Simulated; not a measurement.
# Rb2Ga14Ge, PBE: a self-consistent calculation at fixed positions

Program: an electronic-structure code (development build), plane waves with its own PAW datasets. The cell is a crystal's, with a point defect. It was generated, and needn't be a real material.

## Input

Lengths are in Å, energies in eV and positions fractional. Keys for the starting density, mixing and convergence are left out.

```yaml
crystal:
  lattice:
    - [6.827307, -0.050635, -0.044077]
    - [-3.457505, 6.085741, -0.053416]
    - [-3.491843, 1.919793, 10.013421]
  atoms:
    - { symbol: Rb, position: [0.198899, 0.811959, 0.588142] }
    - { symbol: Rb, position: [0.801677, 0.192151, 0.414232] }
    - { symbol: Ga, position: [0.17156, 0.814503, 0.938058] }
    - { symbol: Ga, position: [0.191259, 0.41911, 0.9474] }
    - { symbol: Ga, position: [0.582296, 0.824894, 0.952152] }
    - { symbol: Ga, position: [0.818587, 0.178493, 0.068052] }
    - { symbol: Ga, position: [0.411106, 0.175505, 0.053453] }
    - { symbol: Ga, position: [0.816245, 0.564783, 0.059189] }
    - { symbol: Ga, position: [0.444195, 0.5339, 0.368761] }
    - { symbol: Ga, position: [0.545008, 0.45521, 0.63341] }
    - { symbol: Ga, position: [0.2186, 0.790594, 0.233824] }
    - { symbol: Ga, position: [0.217336, 0.193421, 0.233207] }
    - { symbol: Ga, position: [0.787249, 0.787398, 0.222472] }
    - { symbol: Ga, position: [0.789197, 0.22061, 0.768484] }
    - { symbol: Ga, position: [0.212339, 0.217168, 0.776118] }
    - { symbol: Ga, position: [0.774261, 0.797396, 0.768766] }
    - { symbol: Ge, position: [0.343739, 0.637655, 0.126243] }
kpoints:
  mp_grid: { grid: [3, 3, 2], shift: [0.0, 0.5, 0.0] }
magnetization:
  spin_polarized: false
scf:
  occupations: { method: fermi_dirac }
  lower_state_search: "off"
hamiltonian:
  pseudopotentials: { kind: paw }
  xc: pbe
basis:
  ecutwfc: 420
```

## Result

- Free energy: -63790.8440 eV per cell, -3752.4026 eV per atom (its zero depends on the PAW datasets)
- Energy extrapolated to zero smearing: -63790.7245 eV per cell
- Valence electrons: 214
- k-points at the start of the run: 10
- Spin: not polarised

Electrons near each atom are the smooth valence density's integral over a sphere (radii in Å: Rb 1.40, Ga 1.40, Ge 1.40). The spheres may overlap, only waves up to 11 Å⁻¹ are summed, and the values aren't ionic charges.

| Atom | Electrons |
|---|---|
| Rb 1 | 7.42 |
| Rb 2 | 7.43 |
| Ga 3 | 12.19 |
| Ga 4 | 12.08 |
| Ga 5 | 12.06 |
| Ga 6 | 12.01 |
| Ga 7 | 12.00 |
| Ga 8 | 11.97 |
| Ga 9 | 11.97 |
| Ga 10 | 11.85 |
| Ga 11 | 12.01 |
| Ga 12 | 11.93 |
| Ga 13 | 11.93 |
| Ga 14 | 11.78 |
| Ga 15 | 11.82 |
| Ga 16 | 11.81 |
| Ge 17 | 13.36 |

Long-wave Fourier components of the smooth valence density, as its integral over the cell times exp(-iG·r), in electrons:

| h k l | d, Å | Re | Im |
|---|---|---|---|
| 0 0 1 | 10.014 | 58.4 | -10.7 |
| 0 1 0 | 5.968 | -8.60 | 7.79 |
| 1 -1 -1 | 5.869 | -13.6 | 5.38 |
| 1 0 0 | 5.773 | -10.6 | -11.4 |
| 0 1 1 | 5.570 | 22.4 | 10.8 |
| 1 -1 0 | 5.562 | 19.2 | 11.5 |
| 1 0 -1 | 5.544 | 23.8 | -11.4 |
| 0 0 2 | 5.007 | -10.9 | -13.5 |
| 0 1 -1 | 4.774 | -8.88 | 2.35 |
| 1 -1 -2 | 4.679 | -10.6 | -3.67 |
| 1 0 1 | 4.592 | -9.37 | -2.14 |
| 1 0 -2 | 4.264 | -16.4 | -7.20 |
| 1 -1 1 | 4.242 | -12.3 | 10.5 |
| 0 1 2 | 4.213 | -11.8 | 6.83 |

This state isn't known to be the ground state.
